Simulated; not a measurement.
# Ni3In3Gd3, r2SCAN +U: a self-consistent calculation at fixed positions

Program: an electronic-structure code (development build), plane waves with its own PAW datasets. The cell is a known structure type with other elements put in, at an estimated volume. It was generated, and needn't be a real material.

## Input

Lengths are in Å, energies in eV and positions fractional. Keys for the starting density, mixing and convergence are left out.

```yaml
crystal:
  lattice:
    - [3.665548, 6.348915, 0.0]
    - [-3.665548, 6.348915, 0.0]
    - [0.0, 0.0, 3.791879]
  atoms:
    - { symbol: Ni, position: [0.0, 0.0, 0.5] }
    - { symbol: In, position: [0.245, 0.755, 0.0] }
    - { symbol: In, position: [0.755, 0.0, 0.0] }
    - { symbol: In, position: [0.0, 0.245, 0.0] }
    - { symbol: Gd, position: [0.585, 0.415, 0.5] }
    - { symbol: Gd, position: [0.415, 0.0, 0.5] }
    - { symbol: Gd, position: [0.0, 0.585, 0.5] }
    - { symbol: Ni, position: [0.3333, 0.3334, 0.0] }
    - { symbol: Ni, position: [0.6667, 0.6666, 0.0] }
kpoints:
  mp_grid: { grid: [3, 3, 5], shift: [0.0, 0.0, 0.0] }
magnetization:
  spin_polarized: false
scf:
  occupations: { method: cold, width: 0.0387 }
hamiltonian:
  pseudopotentials: { kind: paw }
  xc: r2scan
  hubbard:
    projectors: all-electron-ortho-atomic
    sites:
      - { species: Gd, l: f, u_eff: 2.21 }
      - { species: Ni, l: d, u_eff: 5.4 }
basis:
  ecutwfc: 500
```

## Result

- Free energy: -62381.4180 eV per cell, -6931.2687 eV per atom (its zero depends on the PAW datasets)
- Energy extrapolated to zero smearing: -62381.4185 eV per cell
- Valence electrons: 147
- k-points at the start of the run: 23 (the crystal's symmetry wasn't imposed)
- Spin: not polarised

Electrons near each atom are the smooth valence density's integral over a sphere (radii in Å: Ni 1.38, In 1.40, Gd 1.40). The spheres may overlap, only waves up to 11 Å⁻¹ are summed, and the values aren't ionic charges.

| Atom | Electrons |
|---|---|
| Ni 1 | 17.93 |
| In 2 | 11.67 |
| In 3 | 11.67 |
| In 4 | 11.67 |
| Gd 5 | 15.92 |
| Gd 6 | 15.92 |
| Gd 7 | 15.92 |
| Ni 8 | 17.74 |
| Ni 9 | 17.74 |

Eigenvalues of the Hubbard occupation matrices (for one spin):

- Ni 1 3d: 0.88 0.88 0.93 0.93 0.94
- Gd 5 4f: 0.00 0.00 0.00 0.95 0.95 0.96 0.97
- Gd 6 4f: 0.00 0.00 0.00 0.95 0.95 0.96 0.97
- Gd 7 4f: 0.00 0.00 0.00 0.95 0.95 0.96 0.97
- Ni 8 3d: 0.88 0.91 0.91 0.94 0.94
- Ni 9 3d: 0.88 0.91 0.91 0.94 0.94

Long-wave Fourier components of the smooth valence density, as its integral over the cell times exp(-iG·r), in electrons:

| h k l | d, Å | Re | Im |
|---|---|---|---|
| 0 1 0 | 6.349 | 0.77 | 0.00 |
| 1 0 0 | 6.349 | 0.79 | 0.00 |
| 1 1 0 | 6.349 | 0.79 | 0.00 |
| 0 0 1 | 3.792 | 4.77 | 0.00 |
| 1 -1 0 | 3.666 | 21.3 | -6.05 |
| 1 2 0 | 3.666 | 21.3 | -6.05 |
| 2 1 0 | 3.666 | 21.3 | 6.05 |
| 0 1 1 | 3.256 | -12.0 | 0.00 |
| 0 1 -1 | 3.256 | -12.0 | 0.00 |
| 1 0 1 | 3.256 | -11.9 | 0.00 |
| 1 0 -1 | 3.256 | -11.9 | 0.00 |
| 1 1 1 | 3.256 | -11.9 | 0.00 |
| 1 1 -1 | 3.256 | -11.9 | 0.00 |
| 0 2 0 | 3.175 | 13.8 | 0.00 |

This state isn't known to be the ground state.
